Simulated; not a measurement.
# Sb4B2Rb6, a composed functional: a self-consistent calculation at fixed positions

Program: an electronic-structure code (development build), plane waves with its own PAW datasets. The cell is a known structure type with other elements put in, then strained and with its atoms displaced. It was generated, and needn't be a real material.

## Input

Lengths are in Å, energies in eV and positions fractional. Keys for the starting density, mixing and convergence are left out.

```yaml
crystal:
  lattice:
    - [4.827294, 4.641032, -0.006894]
    - [4.821379, -4.634911, -0.015195]
    - [3.446698, -0.005742, -9.06156]
  atoms:
    - { symbol: Sb, position: [0.084256, 0.655131, 0.65164] }
    - { symbol: Sb, position: [0.359549, 0.885199, 0.857735] }
    - { symbol: Sb, position: [0.888182, 0.362491, 0.352083] }
    - { symbol: Sb, position: [0.660993, 0.096846, 0.135691] }
    - { symbol: B, position: [0.219479, 0.765608, 0.75148] }
    - { symbol: B, position: [0.759486, 0.207201, 0.254001] }
    - { symbol: Rb, position: [0.182966, 0.850493, 0.241985] }
    - { symbol: Rb, position: [0.847327, 0.156115, 0.750669] }
    - { symbol: Rb, position: [0.325271, 0.248217, 0.517259] }
    - { symbol: Rb, position: [0.767023, 0.660277, 0.980005] }
    - { symbol: Rb, position: [0.655859, 0.765687, 0.488134] }
    - { symbol: Rb, position: [0.247066, 0.358392, 0.011618] }
kpoints:
  mp_grid: { grid: [3, 3, 2], shift: [0.0, 0.5, 0.5] }
magnetization:
  spin_polarized: false
scf:
  occupations: { method: fermi_dirac, width: 0.0422 }
  lower_state_search: "off"
hamiltonian:
  pseudopotentials: { kind: paw }
  xc: { exchange: b88, correlation: pbe }
basis:
  ecutwfc: 420
```

## Result

- Free energy: -46012.0326 eV per cell, -3834.3360 eV per atom (its zero depends on the PAW datasets)
- Energy extrapolated to zero smearing: -46012.0326 eV per cell
- Valence electrons: 120
- k-points at the start of the run: 9
- Spin: not polarised

Electrons near each atom are the smooth valence density's integral over a sphere (radii in Å: Sb 1.40, B 1.15, Rb 1.40). The spheres may overlap, only waves up to 11 Å⁻¹ are summed, and the values aren't ionic charges.

| Atom | Electrons |
|---|---|
| Sb 1 | 13.67 |
| Sb 2 | 13.53 |
| Sb 3 | 13.47 |
| Sb 4 | 13.67 |
| B 5 | 3.42 |
| B 6 | 3.35 |
| Rb 7 | 7.48 |
| Rb 8 | 7.49 |
| Rb 9 | 7.49 |
| Rb 10 | 7.51 |
| Rb 11 | 7.50 |
| Rb 12 | 7.49 |

Long-wave Fourier components of the smooth valence density, as its integral over the cell times exp(-iG·r), in electrons:

| h k l | d, Å | Re | Im |
|---|---|---|---|
| 0 0 1 | 9.054 | 1.89 | 1.28 |
| 1 0 0 | 6.469 | 7.56 | 1.80 |
| 0 1 0 | 6.457 | 6.48 | 2.46 |
| 1 0 1 | 6.045 | 6.75 | 1.10 |
| 0 1 1 | 6.044 | -8.58 | 0.60 |
| 1 1 1 | 4.771 | 0.18 | 0.75 |
| 1 0 -1 | 4.723 | -32.6 | -1.63 |
| 0 1 -1 | 4.714 | 33.6 | 1.28 |
| 1 -1 0 | 4.638 | -34.8 | 1.22 |
| 0 0 2 | 4.527 | -3.74 | -0.22 |
| 1 1 0 | 4.505 | -4.85 | 0.06 |
| 0 1 2 | 4.258 | -12.4 | -3.37 |
| 1 0 2 | 4.255 | -13.8 | -1.53 |
| 1 -1 -1 | 4.131 | -4.16 | 1.43 |

This state isn't known to be the ground state.
